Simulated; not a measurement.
# Ga2HoOs, PBE: a self-consistent calculation at fixed positions

Program: an electronic-structure code (development build), plane waves with its own PAW datasets. The cell is a known structure type with other elements put in, then strained and with its atoms displaced. It was generated, and needn't be a real material.

## Input

Lengths are in Å, energies in eV and positions fractional. Keys for the starting density, mixing and convergence are left out.

```yaml
crystal:
  lattice:
    - [-0.038941, 3.22794, 3.173512]
    - [3.151647, -0.08413, 3.218701]
    - [3.194572, 3.316054, -0.127055]
  atoms:
    - { symbol: Ga, position: [0.221875, 0.241109, 0.284151] }
    - { symbol: Ga, position: [0.729609, 0.748382, 0.772699] }
    - { symbol: Ho, position: [0.457567, 0.534815, 0.486156] }
    - { symbol: Os, position: [0.970646, 0.022451, 0.00321] }
kpoints:
  mp_grid: { grid: [5, 5, 5], shift: [0.0, 0.5, 0.0] }
magnetization:
  spin_polarized: false
scf:
  occupations: { method: fermi_dirac }
  lower_state_search: "off"
hamiltonian:
  pseudopotentials: { kind: paw }
  xc: pbe
basis:
  ecutwfc: 420
```

## Result

- Free energy: -30268.3173 eV per cell, -7567.0793 eV per atom (its zero depends on the PAW datasets)
- Energy extrapolated to zero smearing: -30267.9910 eV per cell
- Valence electrons: 63
- k-points at the start of the run: 63
- Spin: not polarised

Electrons near each atom are the smooth valence density's integral over a sphere (radii in Å: Ga 1.40, Ho 1.40, Os 1.40). The spheres may overlap, only waves up to 11 Å⁻¹ are summed, and the values aren't ionic charges.

| Atom | Electrons |
|---|---|
| Ga 1 | 12.21 |
| Ga 2 | 12.19 |
| Ho 3 | 19.21 |
| Os 4 | 14.69 |

Long-wave Fourier components of the smooth valence density, as its integral over the cell times exp(-iG·r), in electrons:

| h k l | d, Å | Re | Im |
|---|---|---|---|
| 0 0 1 | 3.855 | -5.15 | -1.48 |
| 0 1 0 | 3.787 | -3.74 | 1.85 |
| 1 0 0 | 3.723 | -3.62 | -2.00 |
| 1 1 1 | 3.662 | -4.54 | -1.83 |
| 1 0 1 | 3.311 | 4.33 | 7.20 |
| 1 1 0 | 3.256 | 5.53 | -2.40 |
| 0 1 1 | 3.192 | 4.98 | -0.69 |
| 0 1 -1 | 2.385 | 32.8 | -0.90 |
| 1 0 -1 | 2.309 | 31.6 | 8.25 |
| 1 1 2 | 2.298 | 32.1 | -0.21 |
| 1 -1 0 | 2.297 | 30.9 | 8.93 |
| 2 1 1 | 2.263 | 30.9 | 7.86 |
| 1 2 1 | 2.251 | 31.8 | -1.02 |
| 1 0 2 | 2.021 | -2.88 | -3.44 |

This state isn't known to be the ground state.
